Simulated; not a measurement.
# H6F2K6C2, PBE: a self-consistent calculation at fixed positions

Program: an electronic-structure code (development build), plane waves with its own PAW datasets. The cell is disordered. It was generated, and needn't be a real material.

## Input

Lengths are in Å, energies in eV and positions fractional. Keys for the starting density, mixing and convergence are left out.

```yaml
crystal:
  lattice:
    - [6.367769, 0.659593, 0.165306]
    - [0.183903, 7.79809, 0.092944]
    - [0.342315, 0.089814, 5.881601]
  atoms:
    - { symbol: H, position: [0.725098, 0.97771, 0.985345] }
    - { symbol: H, position: [0.016548, 0.906044, 0.095342] }
    - { symbol: H, position: [0.952798, 0.800207, 0.94934] }
    - { symbol: H, position: [0.026219, 0.617453, 0.181098] }
    - { symbol: H, position: [0.839924, 0.345199, 0.07594] }
    - { symbol: H, position: [0.002618, 0.016962, 0.918079] }
    - { symbol: F, position: [0.007342, 0.19888, 0.111637] }
    - { symbol: F, position: [0.352868, 0.464915, 0.514861] }
    - { symbol: K, position: [0.466177, 0.434989, 0.091468] }
    - { symbol: K, position: [0.383686, 0.879553, 0.947583] }
    - { symbol: K, position: [0.026097, 0.514435, 0.794979] }
    - { symbol: K, position: [0.227311, 0.106053, 0.453458] }
    - { symbol: K, position: [0.693343, 0.259777, 0.576103] }
    - { symbol: K, position: [0.800739, 0.829749, 0.427143] }
    - { symbol: C, position: [0.827749, 0.508702, 0.255299] }
    - { symbol: C, position: [0.615902, 0.612098, 0.723663] }
kpoints:
  mp_grid: { grid: [3, 3, 3], shift: [0.0, 0.0, 0.5] }
magnetization:
  spin_polarized: false
scf:
  occupations: { method: fermi_dirac, width: 0.0723 }
  lower_state_search: "off"
hamiltonian:
  pseudopotentials: { kind: paw }
  xc: pbe
basis:
  ecutwfc: 420
```

## Result

- Free energy: -11426.9063 eV per cell, -714.1816 eV per atom (its zero depends on the PAW datasets)
- Energy extrapolated to zero smearing: -11426.8463 eV per cell
- Valence electrons: 82
- k-points at the start of the run: 14
- Spin: not polarised

Electrons near each atom are the smooth valence density's integral over a sphere (radii in Å: H 0.66, F 0.96, K 1.40, C 1.06). The spheres may overlap, only waves up to 11 Å⁻¹ are summed, and the values aren't ionic charges.

| Atom | Electrons |
|---|---|
| H 1 | 0.56 |
| H 2 | 0.56 |
| H 3 | 0.52 |
| H 4 | 0.56 |
| H 5 | 0.55 |
| H 6 | 0.51 |
| F 7 | 6.63 |
| F 8 | 6.65 |
| K 9 | 7.91 |
| K 10 | 7.91 |
| K 11 | 7.93 |
| K 12 | 7.83 |
| K 13 | 7.88 |
| K 14 | 7.91 |
| C 15 | 3.23 |
| C 16 | 3.15 |

Long-wave Fourier components of the smooth valence density, as its integral over the cell times exp(-iG·r), in electrons:

| h k l | d, Å | Re | Im |
|---|---|---|---|
| 0 1 0 | 7.737 | -9.48 | -6.66 |
| 1 0 0 | 6.331 | 0.84 | 0.87 |
| 0 0 1 | 5.870 | -2.54 | -1.09 |
| 1 1 0 | 5.230 | 1.05 | -4.69 |
| 0 1 1 | 4.717 | -4.18 | -0.57 |
| 0 1 -1 | 4.636 | 5.03 | 8.87 |
| 1 -1 0 | 4.625 | 8.20 | -0.19 |
| 1 0 1 | 4.492 | 3.53 | -7.66 |
| 1 0 -1 | 4.138 | 2.25 | -0.95 |
| 1 1 1 | 4.070 | 1.71 | -13.0 |
| 0 2 0 | 3.868 | 8.00 | 6.35 |
| 1 1 -1 | 3.758 | 4.85 | -9.15 |
| 1 -1 1 | 3.723 | -10.3 | -8.61 |
| 1 -1 -1 | 3.549 | -9.00 | 17.0 |

This state isn't known to be the ground state.
